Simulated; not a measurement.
# Nb3Mn3Si3, PBEsol: a self-consistent calculation at fixed positions

Program: an electronic-structure code (development build), plane waves with its own PAW datasets. The cell is a slab in vacuum. It was generated, and needn't be a real material.

## Input

Lengths are in Å, energies in eV and positions fractional. Keys for the starting density, mixing and convergence are left out.

```yaml
crystal:
  lattice:
    - [6.582757, 0.0, 0.0]
    - [-3.12781, -5.737993, 0.0]
    - [0.0, 0.0, 19.00828767]
  atoms:
    - { symbol: Nb, position: [0.009032, 0.610943, 0.54657452], spin: 1.0 }
    - { symbol: Nb, position: [0.404356, 0.442144, 0.55282663], spin: 1.0 }
    - { symbol: Nb, position: [0.526854, 0.996454, 0.5422922], spin: 1.0 }
    - { symbol: Mn, position: [0.024842, 0.261419, 0.46533538], spin: 4.5 }
    - { symbol: Mn, position: [0.720704, 0.764136, 0.44717337], spin: 4.5 }
    - { symbol: Mn, position: [0.241492, 0.012316, 0.46658591], spin: 4.5 }
    - { symbol: Si, position: [0.668009, 0.358426, 0.45536881] }
    - { symbol: Si, position: [0.336842, 0.657926, 0.45079665] }
    - { symbol: Si, position: [0.011923, 0.02761, 0.54511632] }
kpoints:
  mp_grid: { grid: [3, 3, 1], shift: [0.5, 0.0, 0.0] }
magnetization:
  spin_polarized: true
scf:
  occupations: { method: gaussian, width: 0.1461 }
hamiltonian:
  pseudopotentials: { kind: paw }
  xc: pbesol
efield:
  axis: 3
  dipole_correction: true
basis:
  ecutwfc: 420
```

## Result

- Free energy: -26947.2227 eV per cell, -2994.1359 eV per atom (its zero depends on the PAW datasets)
- Energy extrapolated to zero smearing: -26947.1756 eV per cell
- Valence electrons: 96
- k-points at the start of the run: 5
- Spin: collinear
- Total spin moment of the cell: about 6.0 μB

Electrons near each atom are the smooth valence density's integral over a sphere (radii in Å: Nb 1.40, Mn 1.40, Si 1.40). The spheres may overlap, only waves up to 11 Å⁻¹ are summed, and the values aren't ionic charges. The spin moments are the program's own, from other spheres that don't overlap.

| Atom | Electrons | Spin moment, μB |
|---|---|---|
| Nb 1 | 11.14 | -0.56 |
| Nb 2 | 11.18 | -0.57 |
| Nb 3 | 11.23 | -0.50 |
| Mn 4 | 14.63 | 2.48 |
| Mn 5 | 14.29 | 3.13 |
| Mn 6 | 14.74 | 2.10 |
| Si 7 | 3.29 | -0.05 |
| Si 8 | 3.58 | -0.04 |
| Si 9 | 3.78 | -0.01 |

Long-wave Fourier components of the smooth valence density, as the integral over the cell of the density times exp(-iG·r), in electrons:

| h k l | d, Å | Re | Im |
|---|---|---|---|
| 0 0 1 | 19.008 | -90.7 | -1.14 |
| 0 0 2 | 9.504 | 76.3 | 2.65 |
| 0 0 3 | 6.336 | -56.2 | -4.62 |
| 1 0 0 | 5.780 | 2.82 | -7.43 |
| 0 1 0 | 5.738 | 5.60 | 1.91 |
| 1 -1 0 | 5.639 | 7.63 | 2.05 |
| 1 0 1 | 5.530 | -0.38 | 4.38 |
| 1 0 -1 | 5.530 | -5.73 | 10.4 |
| 0 1 1 | 5.493 | -5.16 | -5.22 |
| 0 1 -1 | 5.493 | -6.45 | 2.44 |
| 1 -1 1 | 5.407 | -5.34 | -6.89 |
| 1 -1 -1 | 5.407 | -8.70 | 3.19 |
| 1 0 2 | 4.938 | -1.01 | -1.41 |
| 1 0 -2 | 4.938 | 8.33 | -13.0 |

This state isn't known to be the ground state.
